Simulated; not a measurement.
# Cd12Ce, PBE: a self-consistent calculation at fixed positions

Program: an electronic-structure code (development build), plane waves with its own PAW datasets. The cell is a known structure type with other elements put in, then strained and with its atoms displaced. It was generated, and needn't be a real material.

## Input

Lengths are in Å, energies in eV and positions fractional. Keys for the starting density, mixing and convergence are left out.

```yaml
crystal:
  lattice:
    - [0.07878, 0.186209, 5.807044]
    - [5.075, -4.816952, 2.806745]
    - [5.213347, 5.034079, -2.664808]
  atoms:
    - { symbol: Cd, position: [0.018293, 0.352231, 0.365871] }
    - { symbol: Cd, position: [0.336418, 0.627048, 0.350366] }
    - { symbol: Cd, position: [0.024723, 0.632411, 0.645192] }
    - { symbol: Cd, position: [0.686263, 0.389221, 0.649354] }
    - { symbol: Cd, position: [0.474569, 0.033555, 0.503533] }
    - { symbol: Cd, position: [0.516862, 0.49495, 0.031751] }
    - { symbol: Cd, position: [0.994083, 0.982666, 0.520439] }
    - { symbol: Cd, position: [0.999695, 0.499879, 0.979926] }
    - { symbol: Cd, position: [0.535252, 0.804521, 0.766691] }
    - { symbol: Cd, position: [0.305339, 0.207318, 0.794576] }
    - { symbol: Cd, position: [0.478156, 0.212842, 0.255455] }
    - { symbol: Cd, position: [0.734324, 0.732335, 0.24181] }
    - { symbol: Ce, position: [0.00997, 0.974051, 0.011679] }
kpoints:
  mp_grid: { grid: [4, 3, 3], shift: [0.0, 0.5, 0.0] }
magnetization:
  spin_polarized: false
scf:
  occupations: { method: fermi_dirac }
  lower_state_search: "off"
hamiltonian:
  pseudopotentials: { kind: paw }
  xc: pbe
basis:
  ecutwfc: 420
```

## Result

- Free energy: -105628.6138 eV per cell, -8125.2780 eV per atom (its zero depends on the PAW datasets)
- Energy extrapolated to zero smearing: -105628.3872 eV per cell
- Valence electrons: 252
- k-points at the start of the run: 19
- Spin: not polarised

Electrons near each atom are the smooth valence density's integral over a sphere (radii in Å: Cd 1.40, Ce 1.40). The spheres may overlap, only waves up to 11 Å⁻¹ are summed, and the values aren't ionic charges.

| Atom | Electrons |
|---|---|
| Cd 1 | 18.78 |
| Cd 2 | 18.76 |
| Cd 3 | 18.76 |
| Cd 4 | 18.73 |
| Cd 5 | 18.97 |
| Cd 6 | 18.79 |
| Cd 7 | 18.78 |
| Cd 8 | 18.82 |
| Cd 9 | 18.80 |
| Cd 10 | 18.77 |
| Cd 11 | 18.86 |
| Cd 12 | 18.79 |
| Ce 13 | 9.22 |

Long-wave Fourier components of the smooth valence density, as its integral over the cell times exp(-iG·r), in electrons:

| h k l | d, Å | Re | Im |
|---|---|---|---|
| 0 0 1 | 7.326 | -28.6 | 0.73 |
| 0 1 0 | 7.029 | -27.9 | -0.61 |
| 1 0 0 | 5.163 | -14.3 | -1.91 |
| 0 1 1 | 5.139 | -30.5 | 10.6 |
| 1 1 0 | 5.104 | -30.5 | 0.11 |
| 0 1 -1 | 5.007 | -27.5 | -7.05 |
| 1 0 -1 | 4.995 | -9.76 | -3.06 |
| 1 1 -1 | 4.882 | -17.1 | 2.92 |
| 1 1 1 | 3.725 | 8.07 | -9.48 |
| 1 0 1 | 3.721 | -4.92 | 7.43 |
| 0 0 2 | 3.663 | -8.17 | 3.56 |
| 1 -1 0 | 3.601 | 3.14 | -15.1 |
| 1 -1 -1 | 3.565 | 6.86 | 11.1 |
| 1 2 0 | 3.541 | -4.39 | 12.0 |

This state isn't known to be the ground state.
